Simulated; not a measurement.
# Si4Pd4Tm2, RPBE: a self-consistent calculation at fixed positions

Program: an electronic-structure code (development build), plane waves with its own PAW datasets. The cell is a slab in vacuum. It was generated, and needn't be a real material.

## Input

Lengths are in Å, energies in eV and positions fractional. Keys for the starting density, mixing and convergence are left out.

```yaml
crystal:
  lattice:
    - [4.198687, 0.0, 0.0]
    - [0.058601, 3.927201, 0.0]
    - [0.0, 0.0, 21.914815]
  atoms:
    - { symbol: Si, position: [0.789605, 0.789693, 0.18921] }
    - { symbol: Si, position: [0.274211, 0.306359, 0.394293] }
    - { symbol: Si, position: [0.779361, 0.840252, 0.073194] }
    - { symbol: Si, position: [0.282803, 0.310908, 0.285174] }
    - { symbol: Pd, position: [0.839797, 0.285175, 0.025613] }
    - { symbol: Pd, position: [0.245274, 0.815126, 0.246023] }
    - { symbol: Pd, position: [0.320221, 0.85107, 0.02441] }
    - { symbol: Pd, position: [0.769805, 0.312249, 0.234391] }
    - { symbol: Tm, position: [0.288375, 0.299465, 0.127244] }
    - { symbol: Tm, position: [0.781834, 0.741997, 0.338864] }
kpoints:
  mp_grid: { grid: [4, 5, 1], shift: [0.0, 0.5, 0.0] }
magnetization:
  spin_polarized: false
scf:
  occupations: { method: fermi_dirac }
  lower_state_search: "off"
hamiltonian:
  pseudopotentials: { kind: paw }
  xc: rpbe
basis:
  ecutwfc: 420
```

## Result

- Free energy: -56326.1934 eV per cell, -5632.6193 eV per atom (its zero depends on the PAW datasets)
- Energy extrapolated to zero smearing: -56325.7944 eV per cell
- Valence electrons: 134
- k-points at the start of the run: 11
- Spin: not polarised

Electrons near each atom are the smooth valence density's integral over a sphere (radii in Å: Si 1.40, Pd 1.40, Tm 1.40). The spheres may overlap, only waves up to 11 Å⁻¹ are summed, and the values aren't ionic charges.

| Atom | Electrons |
|---|---|
| Si 1 | 4.23 |
| Si 2 | 3.05 |
| Si 3 | 4.37 |
| Si 4 | 4.48 |
| Pd 5 | 17.61 |
| Pd 6 | 18.05 |
| Pd 7 | 17.47 |
| Pd 8 | 18.02 |
| Tm 9 | 20.91 |
| Tm 10 | 20.93 |

Long-wave Fourier components of the smooth valence density, as its integral over the cell times exp(-iG·r), in electrons:

| h k l | d, Å | Re | Im |
|---|---|---|---|
| 0 0 1 | 21.915 | 42.2 | -88.4 |
| 0 0 2 | 10.957 | -14.5 | -17.6 |
| 0 0 3 | 7.305 | 30.0 | -1.46 |
| 0 0 4 | 5.479 | 21.7 | -26.4 |
| 0 0 5 | 4.383 | 11.0 | -17.5 |
| 1 0 0 | 4.198 | 3.09 | -0.89 |
| 1 0 1 | 4.123 | -0.74 | -19.6 |
| 1 0 -1 | 4.123 | -4.24 | -14.7 |
| 0 1 0 | 3.927 | -0.90 | -1.81 |
| 1 0 2 | 3.920 | -28.0 | -1.14 |
| 1 0 -2 | 3.920 | 23.9 | -12.2 |
| 0 1 1 | 3.866 | 5.16 | -16.8 |
| 0 1 -1 | 3.866 | 1.16 | -24.6 |
| 0 1 2 | 3.697 | -24.7 | -6.88 |

This state isn't known to be the ground state.
